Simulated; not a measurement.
# Cu2Sc2O4, r2SCAN +U: a self-consistent calculation at fixed positions

Program: an electronic-structure code (development build), plane waves with its own PAW datasets. The cell matches entry 4000168 of the Crystallography Open Database, at 0.978 times its volume per atom.

## Input

Lengths are in Å, energies in eV and positions fractional. Keys for the starting density, mixing and convergence are left out.

```yaml
crystal:
  lattice:
    - [3.22262708, 0.0, 0.0]
    - [-1.61131354, 2.79087921, 0.0]
    - [0.0, 0.0, 11.349459]
  atoms:
    - { symbol: Cu, position: [0.3333, 0.6667, 0.25] }
    - { symbol: Cu, position: [0.6666, 0.3333, 0.75] }
    - { symbol: Sc, position: [0.0, 0.0, 0.0] }
    - { symbol: Sc, position: [0.0, 0.0, 0.5] }
    - { symbol: O, position: [0.3333, 0.6667, 0.09] }
    - { symbol: O, position: [0.6666, 0.3333, 0.59] }
    - { symbol: O, position: [0.3333, 0.6667, 0.41] }
    - { symbol: O, position: [0.6667, 0.3334, 0.91] }
kpoints:
  mp_grid: { grid: [6, 6, 2], shift: [0.0, 0.0, 0.0] }
magnetization:
  spin_polarized: true
scf:
  occupations: { method: fermi_dirac }
hamiltonian:
  pseudopotentials: { kind: paw }
  xc: r2scan
  hubbard:
    projectors: all-electron-ortho-atomic
    sites: [{ species: Cu, l: d, u: 5.54, j: 0.54 }]
basis:
  ecutwfc: 500
```

## Result

- Free energy: -19827.0001 eV per cell, -2478.3750 eV per atom (its zero depends on the PAW datasets)
- Energy extrapolated to zero smearing: -19827.0001 eV per cell
- Valence electrons: 84
- k-points at the start of the run: 40
- Spin: collinear, with every site's spin moment under 0.01 μB

Electrons near each atom are the smooth valence density's integral over a sphere (radii in Å: Cu 1.40, Sc 1.40, O 0.95). The spheres may overlap, only waves up to 11 Å⁻¹ are summed, and the values aren't ionic charges.

| Atom | Electrons |
|---|---|
| Cu 1 | 19.12 |
| Cu 2 | 19.12 |
| Sc 3 | 9.90 |
| Sc 4 | 9.90 |
| O 5 | 5.82 |
| O 6 | 5.82 |
| O 7 | 5.82 |
| O 8 | 5.82 |

Long-wave Fourier components of the smooth valence density, as its integral over the cell times exp(-iG·r), in electrons:

| h k l | d, Å | Re | Im |
|---|---|---|---|
| 0 0 2 | 5.675 | -7.31 | 0.00 |
| 0 0 4 | 2.837 | 29.5 | 0.00 |
| 0 1 0 | 2.791 | -11.0 | 0.00 |
| 1 0 0 | 2.791 | -11.0 | -0.01 |
| 1 -1 0 | 2.791 | -11.0 | -0.01 |
| 0 1 1 | 2.710 | 31.9 | 0.00 |
| 0 1 -1 | 2.710 | -31.9 | 0.00 |
| 1 0 1 | 2.710 | -31.9 | -0.01 |
| 1 0 -1 | 2.710 | 31.9 | 0.01 |
| 1 -1 1 | 2.710 | 31.9 | 0.01 |
| 1 -1 -1 | 2.710 | -31.9 | -0.01 |
| 0 1 2 | 2.504 | 20.6 | 0.00 |
| 0 1 -2 | 2.504 | 20.6 | 0.00 |
| 1 0 2 | 2.504 | 20.6 | 0.01 |

This state isn't known to be the ground state.
